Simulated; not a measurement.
# In2Co3S2, PBE: a self-consistent calculation at fixed positions

Program: an electronic-structure code (development build), plane waves with its own PAW datasets. The cell is a slab in vacuum. It was generated, and needn't be a real material.

## Input

Lengths are in Å, energies in eV and positions fractional. Keys for the starting density, mixing and convergence are left out.

```yaml
crystal:
  lattice:
    - [5.4945, 0.0, 0.0]
    - [-0.368174, 7.671249, 0.0]
    - [0.0, 0.0, 12.350268]
  atoms:
    - { symbol: In, position: [0.380339, 0.628967, 0.160007] }
    - { symbol: Co, position: [0.12792, 0.87838, 0.054015] }
    - { symbol: Co, position: [0.620985, 0.370016, 0.050525] }
    - { symbol: Co, position: [0.870905, 0.631523, 0.162662] }
    - { symbol: S, position: [0.936511, 0.349704, 0.161235] }
    - { symbol: S, position: [0.813168, 0.904116, 0.158609] }
    - { symbol: In, position: [0.369911, 0.124849, 0.160183] }
kpoints:
  mp_grid: { grid: [4, 3, 1], shift: [0.0, 0.5, 0.0] }
magnetization:
  spin_polarized: false
scf:
  occupations: { method: fermi_dirac }
  lower_state_search: "off"
hamiltonian:
  pseudopotentials: { kind: paw }
  xc: pbe
basis:
  ecutwfc: 420
```

## Result

- Free energy: -28372.8270 eV per cell, -4053.2610 eV per atom (its zero depends on the PAW datasets)
- Energy extrapolated to zero smearing: -28372.5872 eV per cell
- Valence electrons: 89
- k-points at the start of the run: 7
- Spin: not polarised

Electrons near each atom are the smooth valence density's integral over a sphere (radii in Å: In 1.40, Co 1.39, S 1.32). The spheres may overlap, only waves up to 11 Å⁻¹ are summed, and the values aren't ionic charges.

| Atom | Electrons |
|---|---|
| In 1 | 11.34 |
| Co 2 | 16.39 |
| Co 3 | 16.30 |
| Co 4 | 16.73 |
| S 5 | 5.28 |
| S 6 | 5.36 |
| In 7 | 11.34 |

Long-wave Fourier components of the smooth valence density, as its integral over the cell times exp(-iG·r), in electrons:

| h k l | d, Å | Re | Im |
|---|---|---|---|
| 0 0 1 | 12.350 | 59.7 | -55.8 |
| 0 1 0 | 7.671 | -8.88 | 10.2 |
| 0 1 1 | 6.516 | 4.76 | 12.5 |
| 0 1 -1 | 6.516 | -13.4 | -2.63 |
| 0 0 2 | 6.175 | 3.94 | -62.4 |
| 1 0 0 | 5.488 | 1.34 | 1.93 |
| 1 0 1 | 5.015 | 1.91 | -0.90 |
| 1 0 -1 | 5.015 | -1.42 | 2.35 |
| 0 1 2 | 4.810 | 13.4 | 1.91 |
| 0 1 -2 | 4.810 | -4.72 | -12.4 |
| 1 -1 0 | 4.568 | 1.27 | -39.6 |
| 1 1 0 | 4.366 | 12.7 | -0.41 |
| 1 -1 1 | 4.285 | -17.5 | -33.6 |
| 1 -1 -1 | 4.285 | 18.9 | -31.5 |

This state isn't known to be the ground state.
